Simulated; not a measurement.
# Ba6Cr3O16, PBE: a self-consistent calculation at fixed positions

Program: an electronic-structure code (development build), plane waves with its own PAW datasets. The cell is a crystal's, with a point defect. It was generated, and needn't be a real material.

## Input

Lengths are in Å, energies in eV and positions fractional. Keys for the starting density, mixing and convergence are left out.

```yaml
crystal:
  lattice:
    - [8.551298, 4.823881, -0.001171]
    - [-2.915092, 4.935875, -0.061468]
    - [-2.845427, 1.597613, 6.886151]
  atoms:
    - { symbol: Ba, position: [0.000439, 0.000989, 0.998144] }
    - { symbol: Ba, position: [0.508688, 0.495159, 0.999297] }
    - { symbol: Ba, position: [0.101582, 0.675423, 0.625873] }
    - { symbol: Ba, position: [0.605701, 0.190383, 0.61447] }
    - { symbol: Ba, position: [0.389319, 0.814528, 0.383042] }
    - { symbol: Ba, position: [0.894146, 0.298293, 0.375537] }
    - { symbol: Cr, position: [0.209612, 0.389055, 0.216121] }
    - { symbol: Cr, position: [0.298239, 0.116343, 0.776608] }
    - { symbol: Cr, position: [0.795895, 0.610316, 0.778166] }
    - { symbol: O, position: [0.169242, 0.528392, 0.971347] }
    - { symbol: O, position: [0.670647, 0.003619, 0.98153] }
    - { symbol: O, position: [0.329213, 0.010027, 0.019355] }
    - { symbol: O, position: [0.834211, 0.482925, 0.014773] }
    - { symbol: O, position: [0.369215, 0.910705, 0.694099] }
    - { symbol: O, position: [0.867565, 0.396053, 0.68737] }
    - { symbol: O, position: [0.369149, 0.401968, 0.691669] }
    - { symbol: O, position: [0.872602, 0.902278, 0.690549] }
    - { symbol: O, position: [0.114598, 0.144101, 0.695274] }
    - { symbol: O, position: [0.599844, 0.653555, 0.681691] }
    - { symbol: O, position: [0.131522, 0.612799, 0.295328] }
    - { symbol: O, position: [0.628927, 0.126112, 0.296979] }
    - { symbol: O, position: [0.389738, 0.349191, 0.303292] }
    - { symbol: O, position: [0.888104, 0.856464, 0.303447] }
    - { symbol: O, position: [0.138445, 0.083107, 0.313285] }
    - { symbol: O, position: [0.62691, 0.60187, 0.295575] }
kpoints:
  mp_grid: { grid: [2, 4, 3], shift: [0.5, 0.5, 0.0] }
magnetization:
  spin_polarized: false
scf:
  occupations: { method: fermi_dirac, width: 0.1122 }
  lower_state_search: "off"
hamiltonian:
  pseudopotentials: { kind: paw }
  xc: pbe
total_charge: 1
basis:
  ecutwfc: 420
```

## Result

- Free energy: -54928.5444 eV per cell, -2197.1418 eV per atom (its zero depends on the PAW datasets)
- Energy extrapolated to zero smearing: -54928.2128 eV per cell
- Valence electrons: 197
- k-points at the start of the run: 12
- Spin: not polarised

Electrons near each atom are the smooth valence density's integral over a sphere (radii in Å: Ba 1.40, Cr 1.40, O 0.95). The spheres may overlap, only waves up to 11 Å⁻¹ are summed, and the values aren't ionic charges.

| Atom | Electrons |
|---|---|
| Ba 1 | 7.39 |
| Ba 2 | 7.41 |
| Ba 3 | 7.43 |
| Ba 4 | 7.41 |
| Ba 5 | 7.41 |
| Ba 6 | 7.39 |
| Cr 7 | 15.18 |
| Cr 8 | 15.71 |
| Cr 9 | 15.14 |
| O 10 | 5.66 |
| O 11 | 5.28 |
| O 12 | 5.64 |
| O 13 | 5.67 |
| O 14 | 5.63 |
| O 15 | 5.58 |
| O 16 | 5.64 |
| O 17 | 5.60 |
| O 18 | 5.62 |
| O 19 | 5.56 |
| O 20 | 5.58 |
| O 21 | 5.37 |
| O 22 | 5.62 |
| O 23 | 5.35 |
| O 24 | 5.58 |
| O 25 | 5.32 |

Long-wave Fourier components of the smooth valence density, as its integral over the cell times exp(-iG·r), in electrons:

| h k l | d, Å | Re | Im |
|---|---|---|---|
| 1 0 0 | 9.551 | 2.85 | -12.9 |
| 0 0 1 | 6.915 | -1.01 | 12.2 |
| 1 0 -1 | 6.339 | 11.9 | 0.60 |
| 0 1 0 | 5.335 | -8.21 | -8.85 |
| 0 1 1 | 5.254 | -9.75 | 6.44 |
| 1 0 1 | 5.073 | -9.17 | -4.18 |
| 1 -1 -1 | 4.833 | -18.8 | -6.13 |
| 1 1 0 | 4.795 | -17.9 | -4.78 |
| 2 0 0 | 4.776 | -21.0 | 6.75 |
| 1 -1 0 | 4.532 | 14.2 | -12.6 |
| 2 0 -1 | 4.438 | 11.1 | 7.30 |
| 1 1 1 | 4.403 | 13.1 | -11.3 |
| 2 -1 -1 | 3.745 | 1.36 | 9.42 |
| 2 1 0 | 3.682 | 4.88 | 11.9 |

This state isn't known to be the ground state.
